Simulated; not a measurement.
# Sn3Rh3La3, r2SCAN: a self-consistent calculation at fixed positions

Program: an electronic-structure code (development build), plane waves with its own PAW datasets. The cell is a known structure type with other elements put in, at an estimated volume. It was generated, and needn't be a real material.

## Input

Lengths are in Å, energies in eV and positions fractional. Keys for the starting density, mixing and convergence are left out.

```yaml
crystal:
  lattice:
    - [3.848623, 6.666009, 0.0]
    - [-3.848623, 6.666009, 0.0]
    - [0.0, 0.0, 3.847093]
  atoms:
    - { symbol: Sn, position: [0.73784, 0.26216, 0.5] }
    - { symbol: Sn, position: [0.26216, 0.0, 0.5] }
    - { symbol: Sn, position: [0.0, 0.73784, 0.5] }
    - { symbol: Rh, position: [0.0, 0.0, 0.0] }
    - { symbol: La, position: [0.40395, 0.59605, 0.0] }
    - { symbol: La, position: [0.59605, 0.0, 0.0] }
    - { symbol: La, position: [0.0, 0.40395, 0.0] }
    - { symbol: Rh, position: [0.3333, 0.3334, 0.5] }
    - { symbol: Rh, position: [0.6667, 0.6666, 0.5] }
kpoints:
  mp_grid: { grid: [3, 3, 5], shift: [0.0, 0.0, 0.5] }
magnetization:
  spin_polarized: false
scf:
  occupations: { method: fermi_dirac }
  lower_state_search: "off"
hamiltonian:
  pseudopotentials: { kind: paw }
  xc: r2scan
basis:
  ecutwfc: 500
```

## Result

- Free energy: -56163.7221 eV per cell, -6240.4136 eV per atom (its zero depends on the PAW datasets)
- Energy extrapolated to zero smearing: -56163.6320 eV per cell
- Valence electrons: 126
- k-points at the start of the run: 12
- Spin: not polarised

Electrons near each atom are the smooth valence density's integral over a sphere (radii in Å: Sn 1.40, Rh 1.40, La 1.40). The spheres may overlap, only waves up to 11 Å⁻¹ are summed, and the values aren't ionic charges.

| Atom | Electrons |
|---|---|
| Sn 1 | 12.42 |
| Sn 2 | 12.42 |
| Sn 3 | 12.42 |
| Rh 4 | 16.37 |
| La 5 | 8.34 |
| La 6 | 8.33 |
| La 7 | 8.34 |
| Rh 8 | 16.36 |
| Rh 9 | 16.36 |

Long-wave Fourier components of the smooth valence density, as its integral over the cell times exp(-iG·r), in electrons:

| h k l | d, Å | Re | Im |
|---|---|---|---|
| 0 1 0 | 6.666 | 4.77 | 0.00 |
| 1 0 0 | 6.666 | 4.78 | 0.00 |
| 1 1 0 | 6.666 | 4.78 | 0.00 |
| 1 2 0 | 3.849 | 19.8 | -9.25 |
| 1 -1 0 | 3.849 | 19.8 | -9.25 |
| 2 1 0 | 3.849 | 19.8 | 9.25 |
| 0 0 1 | 3.847 | -25.2 | 0.00 |
| 0 2 0 | 3.333 | -0.60 | 0.00 |
| 2 0 0 | 3.333 | -0.63 | 0.00 |
| 2 2 0 | 3.333 | -0.63 | 0.00 |
| 0 1 1 | 3.332 | 12.9 | 0.00 |
| 0 1 -1 | 3.332 | 12.9 | 0.00 |
| 1 0 1 | 3.332 | 12.9 | 0.00 |
| 1 0 -1 | 3.332 | 12.9 | 0.00 |

This state isn't known to be the ground state.
